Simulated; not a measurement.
# Ga2Cl6, a composed functional: a self-consistent calculation at fixed positions

Program: an electronic-structure code (development build), plane waves with its own PAW datasets. The cell is a known structure type with other elements put in, then strained and with its atoms displaced. It was generated, and needn't be a real material.

## Input

Lengths are in Å, energies in eV and positions fractional. Keys for the starting density, mixing and convergence are left out.

```yaml
crystal:
  lattice:
    - [6.069605, 0.016356, -0.071576]
    - [-3.020638, 5.241484, 0.182918]
    - [-3.091917, 1.888483, 5.280746]
  atoms:
    - { symbol: Ga, position: [0.019939, 0.978543, 0.032869] }
    - { symbol: Ga, position: [0.483111, 0.573342, 0.41889] }
    - { symbol: Cl, position: [0.177815, 0.647008, 0.226285] }
    - { symbol: Cl, position: [0.33296, 0.243341, 0.245721] }
    - { symbol: Cl, position: [0.762146, 0.810343, 0.243618] }
    - { symbol: Cl, position: [0.873675, 0.315094, 0.773718] }
    - { symbol: Cl, position: [0.614399, 0.688767, 0.810322] }
    - { symbol: Cl, position: [0.243789, 0.138908, 0.759947] }
kpoints:
  mp_grid: { grid: [4, 4, 4], shift: [0.5, 0.5, 0.0] }
magnetization:
  spin_polarized: false
scf:
  occupations: { method: methfessel_paxton, width: 0.0763 }
  lower_state_search: "off"
hamiltonian:
  pseudopotentials: { kind: paw }
  xc: { exchange: r2scan, correlation: pbe }
basis:
  ecutwfc: 500
```

## Result

- Free energy: -14085.0135 eV per cell, -1760.6267 eV per atom (its zero depends on the PAW datasets)
- Energy extrapolated to zero smearing: -14085.0135 eV per cell
- Valence electrons: 68
- k-points at the start of the run: 32
- Spin: not polarised

Electrons near each atom are the smooth valence density's integral over a sphere (radii in Å: Ga 1.40, Cl 1.28). The spheres may overlap, only waves up to 11 Å⁻¹ are summed, and the values aren't ionic charges.

| Atom | Electrons |
|---|---|
| Ga 1 | 12.94 |
| Ga 2 | 13.14 |
| Cl 3 | 6.83 |
| Cl 4 | 6.41 |
| Cl 5 | 6.62 |
| Cl 6 | 6.38 |
| Cl 7 | 6.26 |
| Cl 8 | 6.34 |

Long-wave Fourier components of the smooth valence density, as its integral over the cell times exp(-iG·r), in electrons:

| h k l | d, Å | Re | Im |
|---|---|---|---|
| 0 0 1 | 5.189 | 5.65 | -7.65 |
| 1 -1 -1 | 5.039 | 2.09 | 0.69 |
| 1 0 0 | 5.000 | -0.01 | -4.70 |
| 0 1 0 | 4.886 | -0.60 | 5.87 |
| 0 1 1 | 4.467 | 27.5 | 1.64 |
| 1 0 -1 | 4.347 | 24.7 | -2.57 |
| 1 -1 0 | 4.250 | 26.5 | 3.71 |
| 1 -1 -2 | 3.199 | 13.0 | -5.00 |
| 1 0 1 | 3.141 | 11.5 | 3.18 |
| 0 1 -1 | 3.044 | 7.16 | -3.89 |
| 1 1 0 | 3.037 | 10.2 | -5.83 |
| 2 -1 -1 | 3.034 | 6.82 | 4.14 |
| 1 -2 -1 | 3.021 | 8.92 | 4.41 |
| 0 1 2 | 2.746 | 1.52 | -6.68 |

This state isn't known to be the ground state.
